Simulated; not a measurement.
# ErHoS2, PBE: a self-consistent calculation at fixed positions

Program: an electronic-structure code (development build), plane waves with its own PAW datasets. The cell is a known structure type with other elements put in, then strained and with its atoms displaced. It was generated, and needn't be a real material.

## Input

Lengths are in Å, energies in eV and positions fractional. Keys for the starting density, mixing and convergence are left out.

```yaml
crystal:
  lattice:
    - [1.884868, 3.449284, -0.031922]
    - [-1.894243, 3.454696, 0.024834]
    - [-1.993842, 1.14596, 7.174243]
  atoms:
    - { symbol: Er, position: [0.005669, 0.987915, 0.989423] }
    - { symbol: Ho, position: [0.521325, 0.947465, 0.508417] }
    - { symbol: S, position: [0.192638, 0.585822, 0.705166] }
    - { symbol: S, position: [0.71841, 0.491777, 0.284377] }
kpoints:
  mp_grid: { grid: [6, 6, 3], shift: [0.5, 0.0, 0.0] }
magnetization:
  spin_polarized: false
scf:
  occupations: { method: fermi_dirac }
  lower_state_search: "off"
hamiltonian:
  pseudopotentials: { kind: paw }
  xc: pbe
basis:
  ecutwfc: 420
```

## Result

- Free energy: -25214.8051 eV per cell, -6303.7013 eV per atom (its zero depends on the PAW datasets)
- Energy extrapolated to zero smearing: -25214.2060 eV per cell
- Valence electrons: 55
- k-points at the start of the run: 54
- Spin: not polarised

Electrons near each atom are the smooth valence density's integral over a sphere (radii in Å: Er 1.40, Ho 1.40, S 1.32). The spheres may overlap, only waves up to 11 Å⁻¹ are summed, and the values aren't ionic charges.

| Atom | Electrons |
|---|---|
| Er 1 | 19.94 |
| Ho 2 | 19.15 |
| S 3 | 5.50 |
| S 4 | 5.39 |

Long-wave Fourier components of the smooth valence density, as its integral over the cell times exp(-iG·r), in electrons:

| h k l | d, Å | Re | Im |
|---|---|---|---|
| 0 0 1 | 7.145 | -1.67 | 2.24 |
| 0 0 2 | 3.572 | 24.9 | 0.14 |
| 1 1 0 | 3.409 | 2.65 | -2.20 |
| 0 1 1 | 3.291 | 1.08 | -1.72 |
| 1 1 1 | 3.284 | 23.4 | 3.27 |
| 1 0 0 | 3.258 | 1.57 | 1.52 |
| 1 0 -1 | 3.187 | 23.6 | -4.14 |
| 0 1 0 | 3.148 | 22.9 | 7.10 |
| 1 1 -1 | 2.905 | 31.8 | 2.91 |
| 0 1 2 | 2.853 | 31.4 | 5.00 |
| 1 0 1 | 2.783 | 30.7 | -0.60 |
| 1 1 2 | 2.686 | 2.04 | 1.32 |
| 1 0 -2 | 2.655 | 2.45 | -1.53 |
| 0 1 -1 | 2.593 | 3.85 | -5.03 |

This state isn't known to be the ground state.
